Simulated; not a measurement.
# Sc3Ag3Sn3, r2SCAN: a self-consistent calculation at fixed positions

Program: an electronic-structure code (development build), plane waves with its own PAW datasets. The cell is strained, with displaced atoms. It was generated, and needn't be a real material.

## Input

Lengths are in Å, energies in eV and positions fractional. Keys for the starting density, mixing and convergence are left out.

```yaml
crystal:
  lattice:
    - [3.6082, 6.236791, 0.091608]
    - [-3.617005, 6.241874, -0.015124]
    - [0.065392, 0.027055, 4.35648]
  atoms:
    - { symbol: Sc, position: [0.567163, 0.447643, 0.499521] }
    - { symbol: Sc, position: [0.434457, 0.008388, 0.510524] }
    - { symbol: Sc, position: [0.994228, 0.572109, 0.47546] }
    - { symbol: Ag, position: [0.238545, 0.749463, 0.009575] }
    - { symbol: Ag, position: [0.762642, 0.009333, 0.010375] }
    - { symbol: Ag, position: [0.000889, 0.240107, 0.984427] }
    - { symbol: Sn, position: [0.660046, 0.657266, 0.993585] }
    - { symbol: Sn, position: [0.325548, 0.332443, 0.000399] }
    - { symbol: Sn, position: [0.995832, 0.006928, 0.518949] }
kpoints:
  mp_grid: { grid: [3, 3, 4], shift: [0.0, 0.0, 0.5] }
magnetization:
  spin_polarized: false
scf:
  occupations: { method: methfessel_paxton, width: 0.0295 }
  lower_state_search: "off"
hamiltonian:
  pseudopotentials: { kind: paw }
  xc: r2scan
basis:
  ecutwfc: 500
```

## Result

- Free energy: -47353.6496 eV per cell, -5261.5166 eV per atom (its zero depends on the PAW datasets)
- Energy extrapolated to zero smearing: -47353.6496 eV per cell
- Valence electrons: 132
- k-points at the start of the run: 18
- Spin: not polarised

Electrons near each atom are the smooth valence density's integral over a sphere (radii in Å: Sc 1.40, Ag 1.40, Sn 1.40). The spheres may overlap, only waves up to 11 Å⁻¹ are summed, and the values aren't ionic charges.

| Atom | Electrons |
|---|---|
| Sc 1 | 9.37 |
| Sc 2 | 9.33 |
| Sc 3 | 9.34 |
| Ag 4 | 18.17 |
| Ag 5 | 18.16 |
| Ag 6 | 18.21 |
| Sn 7 | 12.48 |
| Sn 8 | 12.48 |
| Sn 9 | 12.44 |

Long-wave Fourier components of the smooth valence density, as the integral over the cell of the density times exp(-iG·r), in electrons:

| h k l | d, Å | Re | Im |
|---|---|---|---|
| 0 1 0 | 6.256 | 9.61 | -1.33 |
| 1 0 0 | 6.247 | 12.0 | 0.10 |
| 1 1 0 | 6.239 | 12.9 | -0.32 |
| 0 0 1 | 4.355 | 32.9 | 0.49 |
| 1 0 1 | 3.627 | 3.48 | -0.46 |
| 1 -1 0 | 3.611 | 7.98 | 16.8 |
| 0 1 -1 | 3.607 | -0.66 | -2.68 |
| 1 2 0 | 3.607 | 6.59 | 18.6 |
| 2 1 0 | 3.602 | 9.42 | -11.5 |
| 1 1 1 | 3.592 | 7.86 | 1.41 |
| 1 1 -1 | 3.550 | 1.14 | 0.16 |
| 0 1 1 | 3.542 | 4.15 | 0.50 |
| 1 0 -1 | 3.520 | 3.60 | -1.71 |
| 0 2 0 | 3.128 | 3.19 | -6.32 |

This state isn't known to be the ground state.
